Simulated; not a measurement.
# CuS, r2SCAN +U: a self-consistent calculation at fixed positions

Program: an electronic-structure code (development build), plane waves with its own PAW datasets. The cell is a known structure type with other elements put in, at an estimated volume. It was generated, and needn't be a real material.

## Input

Lengths are in Å, energies in eV and positions fractional. Keys for the starting density, mixing and convergence are left out.

```yaml
crystal:
  lattice:
    - [0.0, 2.50549825, 2.50549825]
    - [2.50549825, 0.0, 2.50549825]
    - [2.50549825, 2.50549825, 0.0]
  atoms:
    - { symbol: Cu, position: [0.0, 0.0, 0.0], spin: 1.0 }
    - { symbol: S, position: [0.5, 0.5, 0.5] }
kpoints:
  mp_grid: { grid: [6, 6, 6], shift: [0.0, 0.0, 0.0] }
magnetization:
  spin_polarized: true
scf:
  occupations: { method: fermi_dirac }
hamiltonian:
  pseudopotentials: { kind: paw }
  xc: r2scan
  hubbard:
    projectors: all-electron-ortho-atomic
    sites: [{ species: Cu, l: d, u_eff: 2.17 }]
basis:
  ecutwfc: 500
```

## Result

- Free energy: -7536.9477 eV per cell, -3768.4739 eV per atom (its zero depends on the PAW datasets)
- Energy extrapolated to zero smearing: -7536.9174 eV per cell
- Valence electrons: 25
- k-points at the start of the run: 16
- Spin: collinear, with every site's spin moment under 0.01 μB

Electrons near each atom are the smooth valence density's integral over a sphere (radii in Å: Cu 1.40, S 1.32). The spheres may overlap, only waves up to 11 Å⁻¹ are summed, and the values aren't ionic charges.

| Atom | Electrons |
|---|---|
| Cu 1 | 18.46 |
| S 2 | 5.32 |

Eigenvalues of the Hubbard occupation matrices (spin up; spin down):

- Cu 1 3d: 0.92 0.92 1.00 1.00 1.00; 0.92 0.92 1.00 1.00 1.00

Long-wave Fourier components of the smooth valence density, as its integral over the cell times exp(-iG·r), in electrons:

| h k l | d, Å | Re | Im |
|---|---|---|---|
| 0 0 1 | 2.893 | 11.9 | 0.00 |
| 0 1 0 | 2.893 | 11.9 | 0.00 |
| 1 0 0 | 2.893 | 11.9 | 0.00 |
| 1 1 1 | 2.893 | 11.9 | 0.00 |
| 0 1 1 | 2.506 | 15.0 | 0.00 |
| 1 0 1 | 2.506 | 15.0 | 0.00 |
| 1 1 0 | 2.506 | 15.0 | 0.00 |
| 1 2 1 | 1.772 | 10.7 | 0.00 |
| 2 1 1 | 1.772 | 10.7 | 0.00 |
| 0 1 -1 | 1.772 | 10.7 | 0.00 |
| 1 0 -1 | 1.772 | 10.7 | 0.00 |
| 1 1 2 | 1.772 | 10.7 | 0.00 |
| 1 -1 0 | 1.772 | 10.7 | 0.00 |
| 0 1 2 | 1.511 | 8.77 | 0.00 |

This state isn't known to be the ground state.
